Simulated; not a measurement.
# MnNi, PBE with spin-orbit coupling: a self-consistent calculation at fixed positions

Program: an electronic-structure code (development build), plane waves with its own PAW datasets. The cell is a known structure type with other elements put in, at an estimated volume. It was generated, and needn't be a real material.

## Input

Lengths are in Å, energies in eV and positions fractional. Keys for the starting density, mixing and convergence are left out.

```yaml
crystal:
  lattice:
    - [2.50941838, 0.0, 0.0]
    - [0.0, 2.50941838, 0.0]
    - [0.0, 0.0, 3.54885351]
  atoms:
    - { symbol: Mn, position: [0.0, 0.0, 0.0], spin: 3.55, spin_axis: [0.0, 0.0, 1.0] }
    - { symbol: Ni, position: [0.5, 0.5, 0.5], spin: 1.58, spin_axis: [0.90654, 0.0, 0.42211] }
kpoints:
  mp_grid: { grid: [7, 7, 5], shift: [0.0, 0.0, 0.5] }
magnetization:
  noncollinear: true
  spin_orbit: true
scf:
  occupations: { method: gaussian, width: 0.097 }
hamiltonian:
  pseudopotentials: { kind: paw_fr }
  xc: pbe
basis:
  ecutwfc: 420
```

## Result

The moments were held by a constraint that the input above leaves out: spin_locking {"lock_directions": true}.

- Free energy: -9738.9279 eV per cell, -4869.4640 eV per atom (its zero depends on the PAW datasets)
- Energy extrapolated to zero smearing: -9738.9219 eV per cell
- Valence electrons: 33
- k-points at the start of the run: 72
- Spin: spinor wavefunctions
- Total spin moment of the cell: about (0.2, 0.0, 1.9) μB

Electrons near each atom are the smooth valence density's integral over a sphere (radii in Å: Mn 1.40, Ni 1.38). The spheres may overlap, only waves up to 11 Å⁻¹ are summed, and the values aren't ionic charges. The spin moments are the program's own, under a smooth weight round each atom that overlaps its neighbours', so an atom can show some of a neighbour's spin and they needn't add up to the total.

| Atom | Electrons | Spin moment (x, y, z), μB |
|---|---|---|
| Mn 1 | 14.91 | 0.00, 0.00, 1.71 |
| Ni 2 | 18.08 | 0.17, 0.00, 0.14 |

Long-wave Fourier components of the smooth valence density, as its integral over the cell times exp(-iG·r), in electrons:

| h k l | d, Å | Re | Im |
|---|---|---|---|
| 0 0 1 | 3.549 | -3.18 | 0.00 |
| 0 1 0 | 2.509 | -3.17 | 0.00 |
| 1 0 0 | 2.509 | -3.17 | 0.00 |
| 0 1 1 | 2.049 | 18.2 | 0.00 |
| 0 1 -1 | 2.049 | 18.2 | 0.00 |
| 1 0 1 | 2.049 | 18.2 | 0.00 |
| 1 0 -1 | 2.049 | 18.2 | 0.00 |
| 0 0 2 | 1.774 | 15.9 | 0.00 |
| 1 1 0 | 1.774 | 15.8 | 0.00 |
| 1 -1 0 | 1.774 | 15.8 | 0.00 |
| 1 1 1 | 1.587 | -2.70 | 0.00 |
| 1 1 -1 | 1.587 | -2.70 | 0.00 |
| 1 -1 1 | 1.587 | -2.70 | 0.00 |
| 1 -1 -1 | 1.587 | -2.70 | 0.00 |
